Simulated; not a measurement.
# Co8B2Pr2, r2SCAN: a self-consistent calculation at fixed positions

Program: an electronic-structure code (development build), plane waves with its own PAW datasets. The cell is a known structure type with other elements put in, at an estimated volume. It was generated, and needn't be a real material.

## Input

Lengths are in Å, energies in eV and positions fractional. Keys for the starting density, mixing and convergence are left out.

```yaml
crystal:
  lattice:
    - [4.928633, 0.0, 0.0]
    - [-2.464316, 4.268324, 0.0]
    - [0.0, 0.0, 6.82623]
  atoms:
    - { symbol: Co, position: [0.3333, 0.6667, 0.0] }
    - { symbol: Co, position: [0.6666, 0.3333, 0.0] }
    - { symbol: B, position: [0.3333, 0.6667, 0.5] }
    - { symbol: B, position: [0.6666, 0.3333, 0.5] }
    - { symbol: Co, position: [0.5, 0.0, 0.287] }
    - { symbol: Co, position: [0.5, 0.5, 0.287] }
    - { symbol: Co, position: [0.0, 0.5, 0.287] }
    - { symbol: Co, position: [0.0, 0.5, 0.713] }
    - { symbol: Co, position: [0.5, 0.5, 0.713] }
    - { symbol: Co, position: [0.5, 0.0, 0.713] }
    - { symbol: Pr, position: [0.0, 0.0, 0.5] }
    - { symbol: Pr, position: [0.0, 0.0, 0.0] }
kpoints:
  mp_grid: { grid: [4, 4, 3], shift: [0.0, 0.0, 0.0] }
magnetization:
  spin_polarized: false
scf:
  occupations: { method: cold, width: 0.1195 }
  lower_state_search: standard
hamiltonian:
  pseudopotentials: { kind: paw }
  xc: r2scan
basis:
  ecutwfc: 500
```

## Result

- Free energy: -55261.8444 eV per cell, -4605.1537 eV per atom (its zero depends on the PAW datasets)
- Energy extrapolated to zero smearing: -55261.8425 eV per cell
- Valence electrons: 168
- k-points at the start of the run: 14
- Spin: not polarised

Electrons near each atom are the smooth valence density's integral over a sphere (radii in Å: Co 1.39, B 1.15, Pr 1.40). The spheres may overlap, only waves up to 11 Å⁻¹ are summed, and the values aren't ionic charges.

| Atom | Electrons |
|---|---|
| Co 1 | 16.99 |
| Co 2 | 16.99 |
| B 3 | 3.23 |
| B 4 | 3.23 |
| Co 5 | 17.37 |
| Co 6 | 17.37 |
| Co 7 | 17.37 |
| Co 8 | 17.37 |
| Co 9 | 17.37 |
| Co 10 | 17.37 |
| Pr 11 | 10.56 |
| Pr 12 | 10.58 |

Long-wave Fourier components of the smooth valence density, as its integral over the cell times exp(-iG·r), in electrons:

| h k l | d, Å | Re | Im |
|---|---|---|---|
| 0 0 1 | 6.826 | 4.68 | 0.00 |
| 0 1 0 | 4.268 | -29.1 | 0.00 |
| 1 0 0 | 4.268 | -29.1 | -0.01 |
| 1 -1 0 | 4.268 | -29.1 | -0.01 |
| 0 1 1 | 3.619 | -5.63 | 0.00 |
| 0 1 -1 | 3.619 | -5.63 | 0.00 |
| 1 -1 1 | 3.619 | -5.64 | 0.00 |
| 1 -1 -1 | 3.619 | -5.64 | 0.00 |
| 1 0 1 | 3.619 | -5.64 | 0.00 |
| 1 0 -1 | 3.619 | -5.64 | 0.00 |
| 0 0 2 | 3.413 | -28.5 | 0.00 |
| 0 1 2 | 2.666 | 17.3 | 0.00 |
| 0 1 -2 | 2.666 | 17.3 | 0.00 |
| 1 0 2 | 2.666 | 17.3 | 0.00 |

This state isn't known to be the ground state.
